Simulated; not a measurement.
# SrSn2Ag2, HSE06: a self-consistent calculation at fixed positions

Program: an electronic-structure code (development build), plane waves with its own PAW datasets. The cell is strained, with displaced atoms. It was generated, and needn't be a real material.

## Input

Lengths are in Å, energies in eV and positions fractional. Keys for the starting density, mixing and convergence are left out.

```yaml
crystal:
  lattice:
    - [-0.027215, 4.728889, 0.007721]
    - [4.693297, -0.027215, -0.005833]
    - [2.340366, 2.34114, -5.979765]
  atoms:
    - { symbol: Sr, position: [0.002998, 0.005599, 0.984632] }
    - { symbol: Sn, position: [0.394532, 0.414547, 0.217402] }
    - { symbol: Sn, position: [0.614603, 0.625351, 0.764066] }
    - { symbol: Ag, position: [0.730544, 0.247582, 0.498243] }
    - { symbol: Ag, position: [0.226086, 0.752693, 0.495934] }
kpoints:
  mp_grid: { grid: [3, 3, 2], shift: [0, 0, 0] }
magnetization:
  spin_polarized: false
scf:
  occupations: { method: fermi_dirac, width: 0.032 }
hamiltonian:
  pseudopotentials: { kind: paw }
  xc: hse06
basis:
  ecutwfc: 420
```

## Result

The hybrid ran on the mesh above. Its free energy and density were then corrected to a 4×4×3 mesh, by adding the change that a PBE run showed between the two meshes.

- Free energy: -30792.8166 eV per cell, -6158.5633 eV per atom (its zero depends on the PAW datasets)
- Valence electrons: 76
- k-points at the start of the run: 10
- Spin: not polarised

Electrons near each atom are the smooth valence density's integral over a sphere (radii in Å: Sr 1.40, Sn 1.40, Ag 1.40). The spheres may overlap, only waves up to 11 Å⁻¹ are summed, and the values aren't ionic charges.

| Atom | Electrons |
|---|---|
| Sr 1 | 7.96 |
| Sn 2 | 12.29 |
| Sn 3 | 12.32 |
| Ag 4 | 18.05 |
| Ag 5 | 18.05 |

Long-wave Fourier components of the smooth valence density, as its integral over the cell times exp(-iG·r), in electrons:

| h k l | d, Å | Re | Im |
|---|---|---|---|
| 0 0 1 | 5.981 | -22.8 | 0.34 |
| 1 0 0 | 4.402 | -9.35 | 0.40 |
| 1 0 1 | 4.393 | -9.88 | -0.06 |
| 0 1 1 | 4.372 | -9.05 | 1.42 |
| 0 1 0 | 4.365 | -9.54 | 1.85 |
| 1 -1 0 | 3.350 | -4.16 | -1.93 |
| 1 1 1 | 3.312 | -4.14 | -5.63 |
| 1 0 -1 | 3.053 | 13.0 | -1.30 |
| 1 0 2 | 3.043 | 14.4 | 1.72 |
| 0 1 2 | 3.042 | 14.1 | 0.65 |
| 0 1 -1 | 3.035 | 12.0 | -2.08 |
| 0 0 2 | 2.990 | 14.2 | 0.00 |
| 1 -1 -1 | 2.928 | 30.9 | 2.66 |
| 1 -1 1 | 2.918 | 31.6 | 4.76 |

This state isn't known to be the ground state.
